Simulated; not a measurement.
# Ti4N2S2, r2SCAN: a self-consistent calculation at fixed positions

Program: an electronic-structure code (development build), plane waves with its own PAW datasets. The cell is a known structure type with other elements put in, at an estimated volume. It was generated, and needn't be a real material.

## Input

Lengths are in Å, energies in eV and positions fractional. Keys for the starting density, mixing and convergence are left out.

```yaml
crystal:
  lattice:
    - [1.615297, 2.797775, 0.0]
    - [-1.615297, 2.797775, 0.0]
    - [0.0, 0.0, 11.271854]
  atoms:
    - { symbol: Ti, position: [0.33333, 0.33334, 0.099], spin: 1.0 }
    - { symbol: Ti, position: [0.66666, 0.66667, 0.599], spin: 1.0 }
    - { symbol: Ti, position: [0.33333, 0.33334, 0.401], spin: 1.0 }
    - { symbol: Ti, position: [0.66667, 0.66667, 0.901], spin: 1.0 }
    - { symbol: "N", position: [0.0, 0.0, 0.0] }
    - { symbol: "N", position: [0.0, 0.0, 0.5] }
    - { symbol: S, position: [0.66667, 0.66666, 0.25] }
    - { symbol: S, position: [0.33334, 0.33333, 0.75] }
kpoints:
  mp_grid: { grid: [6, 6, 2], shift: [0.0, 0.0, 0.0] }
magnetization:
  spin_polarized: true
scf:
  occupations: { method: fermi_dirac }
hamiltonian:
  pseudopotentials: { kind: paw }
  xc: r2scan
basis:
  ecutwfc: 500
```

## Result

- Free energy: -12612.6514 eV per cell, -1576.5814 eV per atom (its zero depends on the PAW datasets)
- Energy extrapolated to zero smearing: -12612.5701 eV per cell
- Valence electrons: 70
- k-points at the start of the run: 14
- Spin: collinear, with every site's spin moment under 0.01 μB

Electrons near each atom are the smooth valence density's integral over a sphere (radii in Å: Ti 1.40, N 1.02, S 1.32). The spheres may overlap, only waves up to 11 Å⁻¹ are summed, and the values aren't ionic charges.

| Atom | Electrons |
|---|---|
| Ti 1 | 11.17 |
| Ti 2 | 11.17 |
| Ti 3 | 11.17 |
| Ti 4 | 11.17 |
| N 5 | 4.95 |
| N 6 | 4.95 |
| S 7 | 5.64 |
| S 8 | 5.64 |

Long-wave Fourier components of the smooth valence density, as its integral over the cell times exp(-iG·r), in electrons:

| h k l | d, Å | Re | Im |
|---|---|---|---|
| 0 0 2 | 5.636 | 12.5 | 0.00 |
| 0 0 4 | 2.818 | -10.6 | 0.00 |
| 0 1 0 | 2.798 | -9.60 | 0.00 |
| 1 0 0 | 2.798 | -9.60 | 0.00 |
| 1 1 0 | 2.798 | -9.60 | 0.00 |
| 0 1 1 | 2.715 | -9.71 | 0.00 |
| 0 1 -1 | 2.715 | 9.71 | 0.00 |
| 1 0 1 | 2.715 | -9.71 | 0.00 |
| 1 0 -1 | 2.715 | 9.71 | 0.00 |
| 1 1 1 | 2.715 | 9.71 | 0.00 |
| 1 1 -1 | 2.715 | -9.71 | 0.00 |
| 0 1 2 | 2.506 | 3.58 | 0.00 |
| 0 1 -2 | 2.506 | 3.58 | 0.00 |
| 1 0 2 | 2.506 | 3.58 | 0.00 |

This state isn't known to be the ground state.
